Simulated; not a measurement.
# SnNi2Cu, a composed functional: a self-consistent calculation at fixed positions

Program: an electronic-structure code (development build), plane waves with its own PAW datasets. The cell is strained, with displaced atoms. It was generated, and needn't be a real material.

## Input

Lengths are in Å, energies in eV and positions fractional. Keys for the starting density, mixing and convergence are left out.

```yaml
crystal:
  lattice:
    - [-0.027024, 2.884435, 3.050675]
    - [3.042107, -0.102134, 3.125785]
    - [3.00269, 2.920128, -0.062717]
  atoms:
    - { symbol: Sn, position: [0.493458, 0.496203, 0.504095] }
    - { symbol: Ni, position: [0.239795, 0.250446, 0.249772] }
    - { symbol: Ni, position: [0.737212, 0.748143, 0.753392] }
    - { symbol: Cu, position: [0.997549, 0.009516, 0.999347] }
kpoints:
  mp_grid: { grid: [5, 5, 5], shift: [0.0, 0.0, 0.5] }
magnetization:
  spin_polarized: false
scf:
  occupations: { method: fermi_dirac }
  lower_state_search: "off"
hamiltonian:
  pseudopotentials: { kind: paw }
  xc: { exchange: { pbe: 0.68, slater: 0.32 }, correlation: lyp }
basis:
  ecutwfc: 420
```

## Result

- Free energy: -24167.4729 eV per cell, -6041.8682 eV per atom (its zero depends on the PAW datasets)
- Energy extrapolated to zero smearing: -24167.4341 eV per cell
- Valence electrons: 69
- k-points at the start of the run: 63
- Spin: not polarised

Electrons near each atom are the smooth valence density's integral over a sphere (radii in Å: Sn 1.40, Ni 1.38, Cu 1.40). The spheres may overlap, only waves up to 11 Å⁻¹ are summed, and the values aren't ionic charges.

| Atom | Electrons |
|---|---|
| Sn 1 | 12.54 |
| Ni 2 | 17.73 |
| Ni 3 | 17.73 |
| Cu 4 | 18.65 |

Long-wave Fourier components of the smooth valence density, as the integral over the cell of the density times exp(-iG·r), in electrons:

| h k l | d, Å | Re | Im |
|---|---|---|---|
| 0 1 0 | 3.587 | 6.05 | -1.16 |
| 0 0 1 | 3.524 | 6.66 | 0.30 |
| 1 0 0 | 3.471 | 6.10 | -0.15 |
| 1 1 1 | 3.428 | 6.46 | -0.97 |
| 1 1 0 | 3.117 | -4.50 | -2.25 |
| 0 1 1 | 3.035 | -4.59 | -0.68 |
| 1 0 1 | 2.951 | -4.52 | -1.29 |
| 0 1 -1 | 2.193 | 40.5 | -0.16 |
| 1 2 1 | 2.178 | 40.2 | 0.75 |
| 1 0 -1 | 2.171 | 40.1 | 2.36 |
| 1 -1 0 | 2.139 | 39.7 | 2.50 |
| 2 1 1 | 2.096 | 38.8 | 3.17 |
| 1 1 2 | 2.093 | 39.0 | 0.88 |
| 1 2 0 | 1.896 | 6.47 | -1.53 |

This state isn't known to be the ground state. Spin polarisation was switched off, and a magnetic state may lie much lower.
